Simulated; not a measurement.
# Cu5Gd, r2SCAN: a self-consistent calculation at fixed positions

Program: an electronic-structure code (development build), plane waves with its own PAW datasets. The cell is strained, with displaced atoms. It was generated, and needn't be a real material.

## Input

Lengths are in Å, energies in eV and positions fractional. Keys for the starting density, mixing and convergence are left out.

```yaml
crystal:
  lattice:
    - [4.788197, 0.148061, 0.086327]
    - [-2.265874, 4.233665, -0.211352]
    - [0.070826, -0.159336, 4.04578]
  atoms:
    - { symbol: Cu, position: [0.293937, 0.652404, 0.018058] }
    - { symbol: Cu, position: [0.674717, 0.352794, 0.98412] }
    - { symbol: Gd, position: [0.028248, 0.033488, 0.98912] }
    - { symbol: Cu, position: [0.439453, 0.969466, 0.485976] }
    - { symbol: Cu, position: [0.51576, 0.510001, 0.531311] }
    - { symbol: Cu, position: [0.992129, 0.520886, 0.501605] }
kpoints:
  mp_grid: { grid: [4, 4, 5], shift: [0.0, 0.5, 0.0] }
magnetization:
  spin_polarized: false
scf:
  occupations: { method: fermi_dirac }
  lower_state_search: standard
hamiltonian:
  pseudopotentials: { kind: paw }
  xc: r2scan
basis:
  ecutwfc: 500
```

## Result

- Free energy: -42494.5540 eV per cell, -7082.4257 eV per atom (its zero depends on the PAW datasets)
- Energy extrapolated to zero smearing: -42494.4572 eV per cell
- Valence electrons: 113
- k-points at the start of the run: 40
- Spin: not polarised

Electrons near each atom are the smooth valence density's integral over a sphere (radii in Å: Cu 1.40, Gd 1.40). The spheres may overlap, only waves up to 11 Å⁻¹ are summed, and the values aren't ionic charges.

| Atom | Electrons |
|---|---|
| Cu 1 | 19.03 |
| Cu 2 | 18.90 |
| Gd 3 | 15.98 |
| Cu 4 | 18.91 |
| Cu 5 | 18.96 |
| Cu 6 | 19.00 |

Long-wave Fourier components of the smooth valence density, as its integral over the cell times exp(-iG·r), in electrons:

| h k l | d, Å | Re | Im |
|---|---|---|---|
| 1 0 0 | 4.291 | -14.2 | -7.27 |
| 0 1 0 | 4.291 | -23.1 | 3.88 |
| 1 -1 0 | 4.068 | -20.2 | -8.20 |
| 0 0 1 | 4.034 | -3.08 | 2.59 |
| 0 1 -1 | 3.064 | 5.09 | -4.11 |
| 1 -1 1 | 2.972 | 11.7 | 9.49 |
| 1 0 -1 | 2.946 | 16.3 | 1.41 |
| 1 0 1 | 2.932 | 9.26 | -0.60 |
| 0 1 1 | 2.829 | 9.89 | -10.7 |
| 1 -1 -1 | 2.768 | 6.34 | -0.64 |
| 1 1 0 | 2.526 | 22.6 | -9.53 |
| 2 -1 0 | 2.389 | 18.5 | 9.89 |
| 1 -2 0 | 2.389 | 20.1 | 9.04 |
| 1 1 -1 | 2.190 | 40.1 | 3.04 |

This state isn't known to be the ground state.
